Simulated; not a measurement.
# Al2W2O8, r2SCAN: a self-consistent calculation at fixed positions

Program: an electronic-structure code (development build), plane waves with its own PAW datasets. The cell matches entry 1544388 of the Crystallography Open Database, at 0.994 times its volume per atom.

## Input

Lengths are in Å, energies in eV and positions fractional. Keys for the starting density, mixing and convergence are left out.

```yaml
crystal:
  lattice:
    - [4.526003, 2.847155, 0.0]
    - [4.526003, -2.847155, 0.0]
    - [0.18111, 0.0, -4.528868]
  atoms:
    - { symbol: Al, position: [0.259, 0.259, 0.5142] }
    - { symbol: Al, position: [0.741, 0.741, 0.4858] }
    - { symbol: W, position: [0.7716, 0.2284, 0.0] }
    - { symbol: W, position: [0.2284, 0.7716, 0.0] }
    - { symbol: O, position: [0.3953, 0.9055, 0.6988] }
    - { symbol: O, position: [0.0945, 0.6047, 0.3012] }
    - { symbol: O, position: [0.6047, 0.0945, 0.3012] }
    - { symbol: O, position: [0.9055, 0.3953, 0.6988] }
    - { symbol: O, position: [0.1141, 0.1141, 0.2209] }
    - { symbol: O, position: [0.8859, 0.8859, 0.7791] }
    - { symbol: O, position: [0.4023, 0.4023, 0.8025] }
    - { symbol: O, position: [0.5977, 0.5977, 0.1975] }
kpoints:
  mp_grid: { grid: [4, 4, 4], shift: [0.0, 0.0, 0.0] }
magnetization:
  spin_polarized: false
scf:
  occupations: { method: fermi_dirac }
  lower_state_search: "off"
hamiltonian:
  pseudopotentials: { kind: paw }
  xc: r2scan
basis:
  ecutwfc: 500
```

## Result

- Free energy: -26435.6994 eV per cell, -2202.9750 eV per atom (its zero depends on the PAW datasets)
- Energy extrapolated to zero smearing: -26435.6990 eV per cell
- Valence electrons: 82
- k-points at the start of the run: 24
- Spin: not polarised

Electrons near each atom are the smooth valence density's integral over a sphere (radii in Å: Al 1.40, W 1.40, O 0.95). The spheres may overlap, only waves up to 11 Å⁻¹ are summed, and the values aren't ionic charges.

| Atom | Electrons |
|---|---|
| Al 1 | 3.85 |
| Al 2 | 3.85 |
| W 3 | 13.42 |
| W 4 | 13.42 |
| O 5 | 5.92 |
| O 6 | 5.92 |
| O 7 | 5.92 |
| O 8 | 5.92 |
| O 9 | 5.88 |
| O 10 | 5.88 |
| O 11 | 5.88 |
| O 12 | 5.88 |

Long-wave Fourier components of the smooth valence density, as its integral over the cell times exp(-iG·r), in electrons:

| h k l | d, Å | Re | Im |
|---|---|---|---|
| 0 1 0 | 4.819 | 2.38 | 0.00 |
| 1 0 0 | 4.819 | 2.38 | 0.00 |
| 0 0 1 | 4.529 | 16.0 | 0.00 |
| 1 1 0 | 4.522 | 15.7 | 0.00 |
| 0 1 1 | 3.336 | 0.61 | 0.00 |
| 1 0 1 | 3.336 | 0.61 | 0.00 |
| 1 1 1 | 3.266 | 19.2 | 0.00 |
| 0 1 -1 | 3.266 | 1.27 | 0.00 |
| 1 0 -1 | 3.266 | 1.27 | 0.00 |
| 1 1 -1 | 3.138 | 19.6 | 0.00 |
| 1 -1 0 | 2.847 | -12.3 | 0.00 |
| 1 2 0 | 2.664 | -0.97 | 0.00 |
| 2 1 0 | 2.664 | -0.97 | 0.00 |
| 1 -1 1 | 2.410 | -1.86 | 0.00 |

This state isn't known to be the ground state.
